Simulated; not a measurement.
# Gd2S2H2, HSE06: a self-consistent calculation at fixed positions

Program: an electronic-structure code (development build), plane waves with its own PAW datasets. The cell is a known structure type with other elements put in, then strained and with its atoms displaced. It was generated, and needn't be a real material.

## Input

Lengths are in Å, energies in eV and positions fractional. Keys for the starting density, mixing and convergence are left out.

```yaml
crystal:
  lattice:
    - [-7.001356, 0.01545, -0.022212]
    - [0.016997, -3.213964, 3.158658]
    - [0.002898, 3.172989, 3.116914]
  atoms:
    - { symbol: Gd, position: [0.503646, 0.51399, 0.493919], spin: 7.0 }
    - { symbol: Gd, position: [0.000233, 0.504842, 0.510399], spin: 7.0 }
    - { symbol: S, position: [0.249009, 0.469573, 0.995512] }
    - { symbol: S, position: [0.748956, 0.00384, 0.475388] }
    - { symbol: H, position: [0.754205, 0.979159, 0.13306] }
    - { symbol: H, position: [0.25643, 0.129041, 0.978284] }
kpoints:
  mp_grid: { grid: [2, 2, 2], shift: [0, 0, 0] }
magnetization:
  spin_polarized: true
scf:
  occupations: { method: fermi_dirac, width: 0.0704 }
hamiltonian:
  pseudopotentials: { kind: paw }
  xc: hse06
basis:
  ecutwfc: 420
```

## Result

The hybrid ran on the mesh above. Its free energy and density were then corrected to a 3×4×4 mesh, by adding the change that a PBE run showed between the two meshes.

- Free energy: -20508.9145 eV per cell, -3418.1524 eV per atom (its zero depends on the PAW datasets)
- Valence electrons: 50
- k-points at the start of the run: 8
- Spin: collinear
- Total spin moment of the cell: about 15.6 μB

Electrons near each atom are the smooth valence density's integral over a sphere (radii in Å: Gd 1.40, S 1.32, H 0.66). The spheres may overlap, only waves up to 11 Å⁻¹ are summed, and the values aren't ionic charges. The spin moments are the program's own, from other spheres that don't overlap.

| Atom | Electrons | Spin moment, μB |
|---|---|---|
| Gd 1 | 15.63 | 7.18 |
| Gd 2 | 15.63 | 7.18 |
| S 3 | 5.46 | -0.03 |
| S 4 | 5.46 | -0.01 |
| H 5 | 0.60 | 0.05 |
| H 6 | 0.60 | -0.01 |

Long-wave Fourier components of the smooth valence density, as its integral over the cell times exp(-iG·r), in electrons:

| h k l | d, Å | Re | Im |
|---|---|---|---|
| 1 0 0 | 7.001 | -0.01 | 0.30 |
| 0 1 0 | 4.505 | -25.6 | 0.31 |
| 0 0 1 | 4.447 | -25.5 | -0.58 |
| 1 -1 0 | 3.802 | 1.11 | 7.66 |
| 1 1 0 | 3.776 | -1.29 | 6.23 |
| 1 0 -1 | 3.756 | -1.22 | -8.76 |
| 1 0 1 | 3.751 | 1.31 | -6.26 |
| 2 0 0 | 3.501 | 15.0 | -0.56 |
| 0 1 -1 | 3.193 | 16.8 | -0.93 |
| 0 1 1 | 3.138 | 16.9 | -3.39 |
| 1 -1 1 | 2.910 | 1.91 | -1.48 |
| 1 1 -1 | 2.901 | -1.76 | 1.85 |
| 1 -1 -1 | 2.870 | 0.15 | 0.59 |
| 1 1 1 | 2.857 | -0.21 | -0.32 |

This state isn't known to be the ground state.
